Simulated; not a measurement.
# F8K2I2, a composed functional: a self-consistent calculation at fixed positions

Program: an electronic-structure code (development build), plane waves with its own PAW datasets. The cell is a known structure type with other elements put in, then strained and with its atoms displaced. It was generated, and needn't be a real material.

## Input

Lengths are in Å, energies in eV and positions fractional. Keys for the starting density, mixing and convergence are left out.

```yaml
crystal:
  lattice:
    - [-0.005844, 6.250569, 0.099387]
    - [6.394763, -0.005844, 0.088959]
    - [3.109955, 3.027953, -6.017136]
  atoms:
    - { symbol: F, position: [0.847206, 0.279414, 0.712485] }
    - { symbol: F, position: [0.320029, 0.499462, 0.73983] }
    - { symbol: F, position: [0.467645, 0.97507, 0.758689] }
    - { symbol: F, position: [0.969255, 0.776158, 0.790127] }
    - { symbol: F, position: [0.731531, 0.568939, 0.244756] }
    - { symbol: F, position: [0.22317, 0.730633, 0.192357] }
    - { symbol: F, position: [0.04731, 0.217367, 0.228443] }
    - { symbol: F, position: [0.513435, 0.036444, 0.276073] }
    - { symbol: K, position: [0.289174, 0.253105, 0.468349] }
    - { symbol: K, position: [0.746154, 0.771218, 0.524578] }
    - { symbol: I, position: [0.519747, 0.013957, 0.976267] }
    - { symbol: I, position: [0.051155, 0.522548, 0.966865] }
kpoints:
  mp_grid: { grid: [3, 3, 3], shift: [0.5, 0.0, 0.5] }
magnetization:
  spin_polarized: false
scf:
  occupations: { method: fermi_dirac }
  lower_state_search: "off"
hamiltonian:
  pseudopotentials: { kind: paw }
  xc: { exchange: rpw86, correlation: none }
basis:
  ecutwfc: 420
```

## Result

- Free energy: -24498.8845 eV per cell, -2041.5737 eV per atom (its zero depends on the PAW datasets)
- Energy extrapolated to zero smearing: -24498.8844 eV per cell
- Valence electrons: 108
- k-points at the start of the run: 14
- Spin: not polarised

Electrons near each atom are the smooth valence density's integral over a sphere (radii in Å: F 0.96, K 1.40, I 1.40). The spheres may overlap, only waves up to 11 Å⁻¹ are summed, and the values aren't ionic charges.

| Atom | Electrons |
|---|---|
| F 1 | 6.61 |
| F 2 | 6.73 |
| F 3 | 6.75 |
| F 4 | 6.77 |
| F 5 | 6.61 |
| F 6 | 6.62 |
| F 7 | 6.66 |
| F 8 | 6.63 |
| K 9 | 7.82 |
| K 10 | 7.80 |
| I 11 | 14.98 |
| I 12 | 15.32 |

Long-wave Fourier components of the smooth valence density, as its integral over the cell times exp(-iG·r), in electrons:

| h k l | d, Å | Re | Im |
|---|---|---|---|
| 0 0 1 | 6.107 | 15.9 | 4.55 |
| 0 1 0 | 5.730 | 1.60 | 2.94 |
| 1 0 0 | 5.635 | -1.42 | -4.23 |
| 0 1 1 | 5.601 | -3.26 | 3.94 |
| 1 0 1 | 5.493 | 2.12 | -4.17 |
| 1 -1 0 | 4.474 | -25.6 | 3.33 |
| 1 1 1 | 4.463 | -24.4 | 7.09 |
| 1 1 0 | 3.677 | -34.4 | 6.42 |
| 1 -1 -1 | 3.614 | -28.6 | 6.49 |
| 1 -1 1 | 3.604 | -36.6 | -4.37 |
| 1 1 2 | 3.534 | -35.5 | -3.27 |
| 0 1 -1 | 3.478 | 1.58 | 6.55 |
| 1 0 -1 | 3.461 | 4.99 | -6.43 |
| 0 1 2 | 3.392 | 1.56 | 3.01 |

This state isn't known to be the ground state.
